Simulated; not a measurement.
# Ca3NP, a composed functional: a self-consistent calculation at fixed positions

Program: an electronic-structure code (development build), plane waves with its own PAW datasets. The cell is strained, with displaced atoms. It was generated, and needn't be a real material.

## Input

Lengths are in Å, energies in eV and positions fractional. Keys for the starting density, mixing and convergence are left out.

```yaml
crystal:
  lattice:
    - [4.763064, 0.013488, 0.0751]
    - [0.013488, 4.751319, -0.013018]
    - [0.0751, -0.013018, 4.753745]
  atoms:
    - { symbol: Ca, position: [0.007681, 0.45152, 0.452139] }
    - { symbol: Ca, position: [0.498644, 0.026611, 0.505242] }
    - { symbol: Ca, position: [0.502997, 0.522954, 0.027074] }
    - { symbol: "N", position: [0.486187, 0.514137, 0.552523] }
    - { symbol: P, position: [0.997584, 0.024866, 0.953671] }
kpoints:
  mp_grid: { grid: [2, 2, 2], shift: [0, 0, 0] }
magnetization:
  spin_polarized: false
scf:
  occupations: { method: fermi_dirac }
hamiltonian:
  pseudopotentials: { kind: paw }
  xc:
    exchange: pbe
    correlation: pbe
    exx: [{ coeff: 0.365, omega: 0.824 }, { coeff: 0.127 }]
basis:
  ecutwfc: 420
```

## Result

The hybrid ran on the mesh above. Its free energy and density were then corrected to a 4×4×4 mesh, by adding the change that a PBE run showed between the two meshes.

- Free energy: -6598.4015 eV per cell, -1319.6803 eV per atom (its zero depends on the PAW datasets)
- Valence electrons: 40
- k-points at the start of the run: 8
- Spin: not polarised

Electrons near each atom are the smooth valence density's integral over a sphere (radii in Å: Ca 1.40, N 1.02, P 1.39). The spheres may overlap, only waves up to 11 Å⁻¹ are summed, and the values aren't ionic charges.

| Atom | Electrons |
|---|---|
| Ca 1 | 8.52 |
| Ca 2 | 8.54 |
| Ca 3 | 8.55 |
| N 4 | 4.83 |
| P 5 | 4.30 |

Long-wave Fourier components of the smooth valence density, as its integral over the cell times exp(-iG·r), in electrons:

| h k l | d, Å | Re | Im |
|---|---|---|---|
| 1 0 0 | 4.761 | -8.64 | -0.63 |
| 0 0 1 | 4.752 | -8.29 | -0.69 |
| 0 1 0 | 4.751 | -8.36 | -2.59 |
| 1 0 1 | 3.418 | 0.34 | -0.79 |
| 1 1 0 | 3.373 | 0.37 | -1.93 |
| 0 1 -1 | 3.369 | -0.10 | 0.63 |
| 1 -1 0 | 3.353 | 0.50 | 2.91 |
| 0 1 1 | 3.350 | -0.88 | 5.26 |
| 1 0 -1 | 3.312 | 0.14 | 2.40 |
| 1 1 1 | 2.775 | 12.8 | 1.32 |
| 1 -1 1 | 2.774 | 13.7 | 1.38 |
| 1 1 -1 | 2.727 | 13.6 | -2.44 |
| 1 -1 -1 | 2.707 | 12.5 | -2.26 |
| 2 0 0 | 2.381 | 17.0 | -0.02 |

This state isn't known to be the ground state.
